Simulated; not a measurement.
# Na4S6, a composed functional: a self-consistent calculation at fixed positions

Program: an electronic-structure code (development build), plane waves with its own PAW datasets. The cell is a known structure type with other elements put in, then strained and with its atoms displaced. It was generated, and needn't be a real material.

## Input

Lengths are in Å, energies in eV and positions fractional. Keys for the starting density, mixing and convergence are left out.

```yaml
crystal:
  lattice:
    - [6.341034, 0.10159, 0.01706]
    - [-3.082538, 5.823482, -0.065191]
    - [-3.125962, 1.848894, 5.793529]
  atoms:
    - { symbol: Na, position: [0.379403, 0.653355, 0.095893] }
    - { symbol: Na, position: [0.190412, 0.834261, 0.473237] }
    - { symbol: Na, position: [0.660397, 0.319857, 0.963656] }
    - { symbol: Na, position: [0.864023, 0.148053, 0.611956] }
    - { symbol: S, position: [0.553121, 0.757717, 0.733587] }
    - { symbol: S, position: [0.243062, 0.055214, 0.758572] }
    - { symbol: S, position: [0.924668, 0.42702, 0.751849] }
    - { symbol: S, position: [0.469514, 0.270534, 0.235244] }
    - { symbol: S, position: [0.754146, 0.967017, 0.259107] }
    - { symbol: S, position: [0.028123, 0.556637, 0.218671] }
kpoints:
  mp_grid: { grid: [2, 2, 2], shift: [0, 0, 0] }
magnetization:
  spin_polarized: false
scf:
  occupations: { method: gaussian, width: 0.0677 }
hamiltonian:
  pseudopotentials: { kind: paw }
  xc:
    exchange: pbe
    correlation: pbe
    exx: { coeff: 0.489, omega: 0.257 }
basis:
  ecutwfc: 420
```

## Result

The hybrid ran on the mesh above. Its free energy and density were then corrected to a 4×3×3 mesh, by adding the change that a PBE run showed between the two meshes.

- Free energy: -11355.5746 eV per cell, -1135.5575 eV per atom (its zero depends on the PAW datasets)
- Valence electrons: 72
- k-points at the start of the run: 8
- Spin: not polarised

Electrons near each atom are the smooth valence density's integral over a sphere (radii in Å: Na 1.40, S 1.32). The spheres may overlap, only waves up to 11 Å⁻¹ are summed, and the values aren't ionic charges.

| Atom | Electrons |
|---|---|
| Na 1 | 8.54 |
| Na 2 | 8.58 |
| Na 3 | 8.81 |
| Na 4 | 8.75 |
| S 5 | 5.00 |
| S 6 | 4.98 |
| S 7 | 5.04 |
| S 8 | 4.96 |
| S 9 | 4.97 |
| S 10 | 4.96 |

Long-wave Fourier components of the smooth valence density, as its integral over the cell times exp(-iG·r), in electrons:

| h k l | d, Å | Re | Im |
|---|---|---|---|
| 0 0 1 | 5.820 | 1.34 | 1.38 |
| 0 1 0 | 5.599 | 0.88 | -1.27 |
| 1 0 0 | 5.370 | -1.80 | 1.84 |
| 1 -1 -1 | 5.230 | 0.96 | -1.19 |
| 0 1 1 | 4.828 | -7.68 | 0.54 |
| 1 0 -1 | 4.754 | -8.55 | -1.02 |
| 1 -1 0 | 4.688 | -15.0 | 1.95 |
| 0 1 -1 | 3.537 | -21.2 | -8.18 |
| 1 0 1 | 3.447 | -19.1 | 8.56 |
| 1 -1 -2 | 3.397 | -23.2 | -7.12 |
| 1 1 0 | 3.378 | 20.3 | -2.60 |
| 1 -2 -1 | 3.285 | 17.4 | -2.60 |
| 2 -1 -1 | 3.169 | 17.6 | -3.57 |
| 1 0 -2 | 2.977 | -2.13 | -2.06 |

This state isn't known to be the ground state.
